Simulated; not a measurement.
# IrO6Ba2Sr, PBE0: a self-consistent calculation at fixed positions

Program: an electronic-structure code (development build), plane waves with its own PAW datasets. The cell is strained, with displaced atoms. It was generated, and needn't be a real material.

## Input

Lengths are in Å, energies in eV and positions fractional. Keys for the starting density, mixing and convergence are left out.

```yaml
crystal:
  lattice:
    - [6.145805, -0.045739, 0.022485]
    - [2.988402, 5.317294, 0.044317]
    - [3.033535, 1.771437, 5.034624]
  atoms:
    - { symbol: Ir, position: [0.504964, 0.492059, 0.500624] }
    - { symbol: O, position: [0.707935, 0.723415, 0.26734] }
    - { symbol: O, position: [0.257174, 0.724658, 0.737924] }
    - { symbol: O, position: [0.722616, 0.258034, 0.730167] }
    - { symbol: O, position: [0.282642, 0.280255, 0.725134] }
    - { symbol: O, position: [0.261832, 0.757385, 0.270377] }
    - { symbol: O, position: [0.729675, 0.281264, 0.277966] }
    - { symbol: Ba, position: [0.25025, 0.239458, 0.266913] }
    - { symbol: Ba, position: [0.750593, 0.733524, 0.772082] }
    - { symbol: Sr, position: [0.000988, 0.003725, 0.991735] }
kpoints:
  mp_grid: { grid: [2, 2, 2], shift: [0, 0, 0] }
magnetization:
  spin_polarized: false
scf:
  occupations: { method: fermi_dirac, width: 0.1392 }
hamiltonian:
  pseudopotentials: { kind: paw }
  xc: pbe0
basis:
  ecutwfc: 420
```

## Result

The hybrid ran on the mesh above. Its free energy and density were then corrected to a 4×4×4 mesh, by adding the change that a PBE run showed between the two meshes.

- Free energy: -30794.8341 eV per cell, -3079.4834 eV per atom (its zero depends on the PAW datasets)
- Valence electrons: 83
- k-points at the start of the run: 8
- Spin: not polarised

Electrons near each atom are the smooth valence density's integral over a sphere (radii in Å: Ir 1.40, O 0.95, Ba 1.40, Sr 1.40). The spheres may overlap, only waves up to 11 Å⁻¹ are summed, and the values aren't ionic charges.

| Atom | Electrons |
|---|---|
| Ir 1 | 16.72 |
| O 2 | 5.71 |
| O 3 | 5.65 |
| O 4 | 5.68 |
| O 5 | 5.72 |
| O 6 | 5.64 |
| O 7 | 5.71 |
| Ba 8 | 7.29 |
| Ba 9 | 7.29 |
| Sr 10 | 8.25 |

Long-wave Fourier components of the smooth valence density, as its integral over the cell times exp(-iG·r), in electrons:

| h k l | d, Å | Re | Im |
|---|---|---|---|
| 1 0 0 | 5.071 | -11.1 | 0.10 |
| 0 1 0 | 5.017 | -10.4 | -0.69 |
| 0 0 1 | 5.012 | -10.3 | 0.44 |
| 1 1 1 | 4.985 | -14.4 | -0.09 |
| 0 1 1 | 4.372 | 18.9 | 1.48 |
| 1 0 1 | 4.369 | 18.8 | 1.28 |
| 1 1 0 | 4.305 | 19.7 | -0.81 |
| 1 -1 0 | 3.111 | 13.1 | -2.40 |
| 1 0 -1 | 3.086 | 13.4 | -0.10 |
| 2 1 1 | 3.072 | 14.2 | -1.25 |
| 1 1 2 | 3.070 | 13.3 | 0.60 |
| 0 1 -1 | 3.061 | 12.8 | 2.65 |
| 1 2 1 | 3.049 | 13.7 | 0.63 |
| 1 -1 -1 | 2.652 | -2.89 | 0.86 |

This state isn't known to be the ground state.
